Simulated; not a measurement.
# ClLuO4K2, PBE: a self-consistent calculation at fixed positions

Program: an electronic-structure code (development build), plane waves with its own PAW datasets. The cell is a known structure type with other elements put in, at an estimated volume. It was generated, and needn't be a real material.

## Input

Lengths are in Å, energies in eV and positions fractional. Keys for the starting density, mixing and convergence are left out.

```yaml
crystal:
  lattice:
    - [3.903178, 0.0, 0.0]
    - [0.0, 3.903178, 0.0]
    - [0.0, 0.0, 9.041261]
  atoms:
    - { symbol: Cl, position: [0.0, 0.0, 0.5] }
    - { symbol: Lu, position: [0.0, 0.0, 0.0] }
    - { symbol: O, position: [0.5, 0.0, 0.848] }
    - { symbol: O, position: [0.0, 0.5, 0.848] }
    - { symbol: O, position: [0.5, 0.0, 0.152] }
    - { symbol: O, position: [0.0, 0.5, 0.152] }
    - { symbol: K, position: [0.5, 0.5, 0.7193] }
    - { symbol: K, position: [0.5, 0.5, 0.2807] }
kpoints:
  mp_grid: { grid: [5, 5, 2], shift: [0.0, 0.0, 0.0] }
magnetization:
  spin_polarized: false
scf:
  occupations: { method: gaussian, width: 0.0306 }
  lower_state_search: "off"
hamiltonian:
  pseudopotentials: { kind: paw }
  xc: pbe
basis:
  ecutwfc: 420
```

## Result

- Free energy: -21155.0787 eV per cell, -2644.3848 eV per atom (its zero depends on the PAW datasets)
- Energy extrapolated to zero smearing: -21155.0745 eV per cell
- Valence electrons: 74
- k-points at the start of the run: 12
- Spin: not polarised

Electrons near each atom are the smooth valence density's integral over a sphere (radii in Å: Cl 1.28, Lu 1.40, O 0.95, K 1.40). The spheres may overlap, only waves up to 11 Å⁻¹ are summed, and the values aren't ionic charges.

| Atom | Electrons |
|---|---|
| Cl 1 | 6.08 |
| Lu 2 | 22.82 |
| O 3 | 5.45 |
| O 4 | 5.45 |
| O 5 | 5.45 |
| O 6 | 5.45 |
| K 7 | 8.15 |
| K 8 | 8.15 |

Long-wave Fourier components of the smooth valence density, as its integral over the cell times exp(-iG·r), in electrons:

| h k l | d, Å | Re | Im |
|---|---|---|---|
| 0 0 1 | 9.041 | 27.4 | 0.00 |
| 0 0 2 | 4.521 | 6.14 | 0.00 |
| 0 1 0 | 3.903 | 11.8 | 0.00 |
| 1 0 0 | 3.903 | 11.8 | 0.00 |
| 0 1 1 | 3.583 | 16.7 | 0.00 |
| 0 1 -1 | 3.583 | 16.7 | 0.00 |
| 1 0 1 | 3.583 | 16.7 | 0.00 |
| 1 0 -1 | 3.583 | 16.7 | 0.00 |
| 0 0 3 | 3.014 | 2.25 | 0.00 |
| 0 1 2 | 2.954 | 29.7 | 0.00 |
| 0 1 -2 | 2.954 | 29.7 | 0.00 |
| 1 0 2 | 2.954 | 29.7 | 0.00 |
| 1 0 -2 | 2.954 | 29.7 | 0.00 |
| 1 1 0 | 2.760 | 12.0 | 0.00 |

This state isn't known to be the ground state.
